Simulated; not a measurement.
# Sm2Fe4, a composed functional +U: a self-consistent calculation at fixed positions

Program: an electronic-structure code (development build), plane waves with its own PAW datasets. The cell is strained, with displaced atoms. It was generated, and needn't be a real material.

## Input

Lengths are in Å, energies in eV and positions fractional. Keys for the starting density, mixing and convergence are left out.

```yaml
crystal:
  lattice:
    - [-0.011559, 3.801392, 3.829362]
    - [3.894643, -0.031544, 3.849348]
    - [3.900762, 3.827497, -0.037664]
  atoms:
    - { symbol: Sm, position: [0.044312, 0.909635, 0.042577] }
    - { symbol: Sm, position: [0.165684, 0.240516, 0.284893] }
    - { symbol: Fe, position: [0.65837, 0.628653, 0.644199] }
    - { symbol: Fe, position: [0.089249, 0.571914, 0.662696] }
    - { symbol: Fe, position: [0.672308, 0.619691, 0.194953] }
    - { symbol: Fe, position: [0.615199, 0.143401, 0.620669] }
kpoints:
  mp_grid: { grid: [4, 4, 4], shift: [0.0, 0.0, 0.0] }
magnetization:
  spin_polarized: false
scf:
  occupations: { method: fermi_dirac }
hamiltonian:
  pseudopotentials: { kind: paw }
  xc: { exchange: r2scan, correlation: pbe }
  hubbard:
    projectors: all-electron-ortho-atomic
    sites:
      - { species: Fe, l: d, u: 3.89, j: 0.65 }
      - { species: Sm, l: f, u: 7.12, j: 0.53 }
basis:
  ecutwfc: 500
```

## Result

- Free energy: -34426.0708 eV per cell, -5737.6785 eV per atom (its zero depends on the PAW datasets)
- Energy extrapolated to zero smearing: -34425.9853 eV per cell
- Valence electrons: 96
- k-points at the start of the run: 36
- Spin: not polarised

Electrons near each atom are the smooth valence density's integral over a sphere (radii in Å: Sm 1.40, Fe 1.40). The spheres may overlap, only waves up to 11 Å⁻¹ are summed, and the values aren't ionic charges.

| Atom | Electrons |
|---|---|
| Sm 1 | 13.95 |
| Sm 2 | 14.03 |
| Fe 3 | 15.62 |
| Fe 4 | 15.59 |
| Fe 5 | 15.63 |
| Fe 6 | 15.38 |

Eigenvalues of the Hubbard occupation matrices (for one spin):

- Sm 1 4f: 0.00 0.00 0.00 0.00 0.97 0.98 0.98
- Sm 2 4f: 0.00 0.00 0.00 0.01 0.97 0.98 0.99
- Fe 3 3d: 0.31 0.36 0.90 0.93 0.93
- Fe 4 3d: 0.27 0.40 0.90 0.92 0.93
- Fe 5 3d: 0.24 0.42 0.90 0.93 0.94
- Fe 6 3d: 0.21 0.31 0.94 0.94 0.96

Long-wave Fourier components of the smooth valence density, as its integral over the cell times exp(-iG·r), in electrons:

| h k l | d, Å | Re | Im |
|---|---|---|---|
| 0 0 1 | 4.488 | -12.0 | 4.22 |
| 0 1 0 | 4.479 | -12.6 | 9.01 |
| 1 0 0 | 4.447 | 4.88 | 11.9 |
| 1 1 1 | 4.430 | -9.65 | -5.68 |
| 0 1 1 | 3.903 | 5.37 | 3.95 |
| 1 1 0 | 3.858 | -11.2 | -4.14 |
| 1 0 1 | 3.830 | 4.75 | -11.5 |
| 1 0 -1 | 2.750 | 15.1 | -1.76 |
| 0 1 -1 | 2.739 | 12.6 | 11.6 |
| 1 2 1 | 2.738 | 10.3 | 13.2 |
| 1 -1 0 | 2.736 | 11.9 | -8.78 |
| 1 1 2 | 2.732 | 23.1 | 14.9 |
| 2 1 1 | 2.698 | 10.8 | -4.36 |
| 0 1 2 | 2.353 | 27.8 | 10.2 |

This state isn't known to be the ground state.
